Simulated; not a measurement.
# Ag2Se2K2, PBE with spin-orbit coupling: a self-consistent calculation at fixed positions

Program: an electronic-structure code (development build), plane waves with its own PAW datasets. The cell matches entry 1509424 of the Crystallography Open Database, at 1.033 times its volume per atom.

## Input

Lengths are in Å, energies in eV and positions fractional. Keys for the starting density, mixing and convergence are left out.

```yaml
crystal:
  lattice:
    - [4.568887, 0.0, 0.0]
    - [0.0, 4.568887, 0.0]
    - [0.0, 0.0, 7.672091]
  atoms:
    - { symbol: Ag, position: [0.0, 0.0, 0.0] }
    - { symbol: Ag, position: [0.5, 0.5, 0.0] }
    - { symbol: Se, position: [0.0, 0.5, 0.2158] }
    - { symbol: Se, position: [0.5, 0.0, 0.7842] }
    - { symbol: K, position: [0.0, 0.5, 0.6579] }
    - { symbol: K, position: [0.5, 0.0, 0.3421] }
kpoints:
  mp_grid: { grid: [4, 4, 3], shift: [0.0, 0.0, 0.5] }
magnetization:
  noncollinear: true
  spin_orbit: true
scf:
  occupations: { method: fermi_dirac }
hamiltonian:
  pseudopotentials: { kind: paw_fr }
  xc: pbe
basis:
  ecutwfc: 420
```

## Result

- Free energy: -29203.8873 eV per cell, -4867.3146 eV per atom (its zero depends on the PAW datasets)
- Energy extrapolated to zero smearing: -29203.8856 eV per cell
- Valence electrons: 88
- k-points at the start of the run: 12
- Spin: spinor wavefunctions, with every site's spin moment under 0.01 μB

Electrons near each atom are the smooth valence density's integral over a sphere (radii in Å: Ag 1.40, Se 1.40, K 1.40). The spheres may overlap, only waves up to 11 Å⁻¹ are summed, and the values aren't ionic charges.

| Atom | Electrons |
|---|---|
| Ag 1 | 17.95 |
| Ag 2 | 17.95 |
| Se 3 | 14.97 |
| Se 4 | 14.97 |
| K 5 | 7.83 |
| K 6 | 7.83 |

Long-wave Fourier components of the smooth valence density, as the integral over the cell of the density times exp(-iG·r), in electrons:

| h k l | d, Å | Re | Im |
|---|---|---|---|
| 0 0 1 | 7.672 | 33.2 | 0.00 |
| 0 1 1 | 3.925 | 0.00 | 14.5 |
| 0 1 -1 | 3.925 | 0.00 | -14.5 |
| 1 0 1 | 3.925 | 0.00 | -14.5 |
| 1 0 -1 | 3.925 | 0.00 | 14.5 |
| 0 0 2 | 3.836 | 1.40 | 0.00 |
| 1 1 0 | 3.231 | -7.03 | 0.00 |
| 1 -1 0 | 3.231 | -7.03 | 0.00 |
| 1 1 1 | 2.978 | 26.1 | 0.00 |
| 1 1 -1 | 2.978 | 26.1 | 0.00 |
| 1 -1 1 | 2.978 | 26.1 | 0.00 |
| 1 -1 -1 | 2.978 | 26.1 | 0.00 |
| 0 1 2 | 2.938 | 0.00 | 17.9 |
| 0 1 -2 | 2.938 | 0.00 | -17.9 |

This state isn't known to be the ground state.
